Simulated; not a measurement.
# As4O6KN3, PBE: a self-consistent calculation at fixed positions

Program: an electronic-structure code (development build), plane waves with its own PAW datasets. The cell is disordered. It was generated, and needn't be a real material.

## Input

Lengths are in Å, energies in eV and positions fractional. Keys for the starting density, mixing and convergence are left out.

```yaml
crystal:
  lattice:
    - [5.848018, -0.400163, -0.395782]
    - [0.0645, 6.759055, -0.486885]
    - [0.133296, 1.25019, 6.369714]
  atoms:
    - { symbol: As, position: [0.573797, 0.312557, 0.689534] }
    - { symbol: As, position: [0.138922, 0.83374, 0.405766] }
    - { symbol: As, position: [0.689769, 0.97821, 0.473238] }
    - { symbol: As, position: [0.631376, 0.973851, 0.015548] }
    - { symbol: O, position: [0.17766, 0.231456, 0.540317] }
    - { symbol: O, position: [0.886109, 0.569529, 0.601383] }
    - { symbol: O, position: [0.938706, 0.140316, 0.772127] }
    - { symbol: O, position: [0.03108, 0.880451, 0.023468] }
    - { symbol: O, position: [0.381615, 0.428986, 0.988263] }
    - { symbol: O, position: [0.352143, 0.985346, 0.699215] }
    - { symbol: K, position: [0.890009, 0.428949, 0.153537] }
    - { symbol: "N", position: [0.244786, 0.541193, 0.677952] }
    - { symbol: "N", position: [0.306237, 0.731694, 0.92716] }
    - { symbol: "N", position: [0.252932, 0.136655, 0.955535] }
kpoints:
  mp_grid: { grid: [3, 3, 3], shift: [0.0, 0.5, 0.5] }
magnetization:
  spin_polarized: false
scf:
  occupations: { method: fermi_dirac }
  lower_state_search: "off"
hamiltonian:
  pseudopotentials: { kind: paw }
  xc: pbe
basis:
  ecutwfc: 420
```

## Result

- Free energy: -25484.7961 eV per cell, -1820.3426 eV per atom (its zero depends on the PAW datasets)
- Energy extrapolated to zero smearing: -25484.6167 eV per cell
- Valence electrons: 120
- k-points at the start of the run: 14
- Spin: not polarised

Electrons near each atom are the smooth valence density's integral over a sphere (radii in Å: As 1.40, O 0.95, K 1.40, N 1.02). The spheres may overlap, only waves up to 11 Å⁻¹ are summed, and the values aren't ionic charges.

| Atom | Electrons |
|---|---|
| As 1 | 13.37 |
| As 2 | 13.34 |
| As 3 | 13.49 |
| As 4 | 13.47 |
| O 5 | 5.22 |
| O 6 | 5.27 |
| O 7 | 5.23 |
| O 8 | 5.27 |
| O 9 | 5.26 |
| O 10 | 5.28 |
| K 11 | 7.79 |
| N 12 | 4.12 |
| N 13 | 4.11 |
| N 14 | 4.12 |

Long-wave Fourier components of the smooth valence density, as its integral over the cell times exp(-iG·r), in electrons:

| h k l | d, Å | Re | Im |
|---|---|---|---|
| 0 1 0 | 6.719 | 23.2 | -3.47 |
| 0 0 1 | 6.435 | -5.02 | 17.8 |
| 1 0 0 | 5.858 | -2.90 | 0.81 |
| 0 1 1 | 4.951 | 15.3 | -6.41 |
| 1 -1 0 | 4.522 | -13.7 | -4.67 |
| 1 0 -1 | 4.450 | -10.9 | 12.6 |
| 0 1 -1 | 4.394 | -18.1 | 2.59 |
| 1 1 0 | 4.316 | 3.08 | 18.6 |
| 1 0 1 | 4.223 | -3.57 | -14.2 |
| 1 -1 -1 | 3.930 | -0.51 | 5.77 |
| 1 1 1 | 3.649 | -3.94 | 1.57 |
| 1 1 -1 | 3.524 | 0.48 | -7.24 |
| 1 -1 1 | 3.506 | 5.77 | 12.7 |
| 0 2 0 | 3.360 | 15.4 | 21.2 |

This state isn't known to be the ground state.
